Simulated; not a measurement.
# Mg4Al7PbO16, r2SCAN: a self-consistent calculation at fixed positions

Program: an electronic-structure code (development build), plane waves with its own PAW datasets. The cell is a crystal's, with a point defect. It was generated, and needn't be a real material.

## Input

Lengths are in Å, energies in eV and positions fractional. Keys for the starting density, mixing and convergence are left out.

```yaml
crystal:
  lattice:
    - [-4.112127, 0.006471, 4.146199]
    - [4.072341, 0.013803, 4.106414]
    - [0.007332, 8.302329, 0.020274]
  atoms:
    - { symbol: Mg, position: [0.998682, 0.00261, 0.002241] }
    - { symbol: Mg, position: [0.499808, 0.498889, 0.499352] }
    - { symbol: Mg, position: [0.98942, 0.508072, 0.247699] }
    - { symbol: Mg, position: [0.499303, 0.996103, 0.748267] }
    - { symbol: Al, position: [0.992473, 0.244662, 0.623461] }
    - { symbol: Al, position: [0.497302, 0.746652, 0.123735] }
    - { symbol: Al, position: [0.250642, 0.504275, 0.871671] }
    - { symbol: Al, position: [0.752101, 0.000879, 0.367295] }
    - { symbol: Al, position: [0.252939, 0.990959, 0.375486] }
    - { symbol: Al, position: [0.749753, 0.505141, 0.872103] }
    - { symbol: Al, position: [0.001275, 0.749503, 0.630536] }
    - { symbol: Pb, position: [0.492948, 0.250174, 0.129583] }
    - { symbol: O, position: [0.995345, 0.772329, 0.392032] }
    - { symbol: O, position: [0.504651, 0.283191, 0.890391] }
    - { symbol: O, position: [0.276054, 0.996671, 0.137323] }
    - { symbol: O, position: [0.781328, 0.506412, 0.637208] }
    - { symbol: O, position: [0.276316, 0.499664, 0.115661] }
    - { symbol: O, position: [0.774568, 0.99953, 0.611216] }
    - { symbol: O, position: [0.002746, 0.276951, 0.867686] }
    - { symbol: O, position: [0.496898, 0.768302, 0.358071] }
    - { symbol: O, position: [0.229995, 0.987335, 0.61404] }
    - { symbol: O, position: [0.722347, 0.494519, 0.108194] }
    - { symbol: O, position: [0.005429, 0.719362, 0.861573] }
    - { symbol: O, position: [0.504485, 0.217971, 0.360436] }
    - { symbol: O, position: [0.002224, 0.226626, 0.38891] }
    - { symbol: O, position: [0.500185, 0.724401, 0.89037] }
    - { symbol: O, position: [0.233555, 0.500301, 0.638786] }
    - { symbol: O, position: [0.723368, 0.996514, 0.133317] }
kpoints:
  mp_grid: { grid: [3, 3, 2], shift: [0.0, 0.5, 0.5] }
magnetization:
  spin_polarized: false
scf:
  occupations: { method: fermi_dirac }
  lower_state_search: "off"
hamiltonian:
  pseudopotentials: { kind: paw }
  xc: r2scan
basis:
  ecutwfc: 500
```

## Result

- Free energy: -32541.6013 eV per cell, -1162.2000 eV per atom (its zero depends on the PAW datasets)
- Energy extrapolated to zero smearing: -32541.5709 eV per cell
- Valence electrons: 171
- k-points at the start of the run: 9
- Spin: not polarised

Electrons near each atom are the smooth valence density's integral over a sphere (radii in Å: Mg 1.40, Al 1.40, Pb 1.40, O 0.95). The spheres may overlap, only waves up to 11 Å⁻¹ are summed, and the values aren't ionic charges.

| Atom | Electrons |
|---|---|
| Mg 1 | 9.85 |
| Mg 2 | 9.80 |
| Mg 3 | 9.80 |
| Mg 4 | 9.80 |
| Al 5 | 3.16 |
| Al 6 | 3.52 |
| Al 7 | 3.45 |
| Al 8 | 3.32 |
| Al 9 | 3.28 |
| Al 10 | 3.45 |
| Al 11 | 3.51 |
| Pb 12 | 13.53 |
| O 13 | 5.87 |
| O 14 | 5.92 |
| O 15 | 5.95 |
| O 16 | 5.88 |
| O 17 | 5.95 |
| O 18 | 5.86 |
| O 19 | 5.85 |
| O 20 | 5.88 |
| O 21 | 5.86 |
| O 22 | 5.95 |
| O 23 | 5.89 |
| O 24 | 5.96 |
| O 25 | 5.85 |
| O 26 | 5.89 |
| O 27 | 5.86 |
| O 28 | 5.94 |

Long-wave Fourier components of the smooth valence density, as the integral over the cell of the density times exp(-iG·r), in electrons:

| h k l | d, Å | Re | Im |
|---|---|---|---|
| 0 0 1 | 8.302 | 7.52 | -7.63 |
| 1 0 0 | 5.839 | -10.0 | 0.03 |
| 0 1 0 | 5.783 | -0.75 | -7.99 |
| 1 0 1 | 4.781 | -0.48 | 1.26 |
| 1 0 -1 | 4.771 | -1.18 | -1.54 |
| 0 1 1 | 4.756 | -1.93 | -1.78 |
| 0 1 -1 | 4.735 | 11.9 | -12.0 |
| 0 0 2 | 4.151 | 0.12 | -9.30 |
| 1 1 0 | 4.126 | 0.24 | 8.27 |
| 1 -1 0 | 4.092 | -0.41 | -8.92 |
| 1 1 1 | 3.702 | 5.75 | 5.25 |
| 1 1 -1 | 3.688 | -5.70 | 4.64 |
| 1 -1 -1 | 3.673 | 6.87 | -4.53 |
| 1 -1 1 | 3.668 | -6.01 | -5.60 |

This state isn't known to be the ground state.
